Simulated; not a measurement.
# Tm2Rh4, r2SCAN: a self-consistent calculation at fixed positions

Program: an electronic-structure code (development build), plane waves with its own PAW datasets. The cell is a known structure type with other elements put in, then strained and with its atoms displaced. It was generated, and needn't be a real material.

## Input

Lengths are in Å, energies in eV and positions fractional. Keys for the starting density, mixing and convergence are left out.

```yaml
crystal:
  lattice:
    - [0.002915, 3.528792, 3.566339]
    - [3.54138, 0.005076, 3.564179]
    - [3.544299, 3.529551, 0.002157]
  atoms:
    - { symbol: Tm, position: [0.975664, 0.996074, 0.047441] }
    - { symbol: Tm, position: [0.276184, 0.217956, 0.259691] }
    - { symbol: Rh, position: [0.581086, 0.653056, 0.638786] }
    - { symbol: Rh, position: [0.116823, 0.618419, 0.666317] }
    - { symbol: Rh, position: [0.601905, 0.633358, 0.14799] }
    - { symbol: Rh, position: [0.627455, 0.073372, 0.627817] }
kpoints:
  mp_grid: { grid: [5, 5, 5], shift: [0.5, 0.0, 0.0] }
magnetization:
  spin_polarized: false
scf:
  occupations: { method: fermi_dirac }
  lower_state_search: standard
hamiltonian:
  pseudopotentials: { kind: paw }
  xc: r2scan
basis:
  ecutwfc: 500
```

## Result

- Free energy: -51506.1090 eV per cell, -8584.3515 eV per atom (its zero depends on the PAW datasets)
- Energy extrapolated to zero smearing: -51505.7790 eV per cell
- Valence electrons: 114
- k-points at the start of the run: 63
- Spin: not polarised

Electrons near each atom are the smooth valence density's integral over a sphere (radii in Å: Tm 1.40, Rh 1.40). The spheres may overlap, only waves up to 11 Å⁻¹ are summed, and the values aren't ionic charges.

| Atom | Electrons |
|---|---|
| Tm 1 | 21.25 |
| Tm 2 | 21.26 |
| Rh 3 | 17.06 |
| Rh 4 | 16.86 |
| Rh 5 | 16.86 |
| Rh 6 | 17.06 |

Long-wave Fourier components of the smooth valence density, as its integral over the cell times exp(-iG·r), in electrons:

| h k l | d, Å | Re | Im |
|---|---|---|---|
| 1 1 1 | 4.096 | 1.11 | -2.47 |
| 0 0 1 | 4.093 | 0.11 | -3.38 |
| 1 0 0 | 4.092 | -6.28 | -0.42 |
| 0 1 0 | 4.088 | 7.78 | 6.09 |
| 1 1 0 | 3.564 | -2.76 | 1.91 |
| 0 1 1 | 3.541 | -7.54 | -7.18 |
| 1 0 1 | 3.527 | 4.64 | 1.35 |
| 1 0 -1 | 2.512 | 26.7 | 2.50 |
| 1 2 1 | 2.512 | 29.4 | -4.72 |
| 2 1 1 | 2.508 | 27.7 | -0.42 |
| 0 1 -1 | 2.505 | 26.8 | 6.08 |
| 1 1 2 | 2.501 | 25.7 | -5.74 |
| 1 -1 0 | 2.497 | 26.2 | 5.38 |
| 2 2 1 | 2.147 | 25.1 | -18.3 |

This state isn't known to be the ground state.
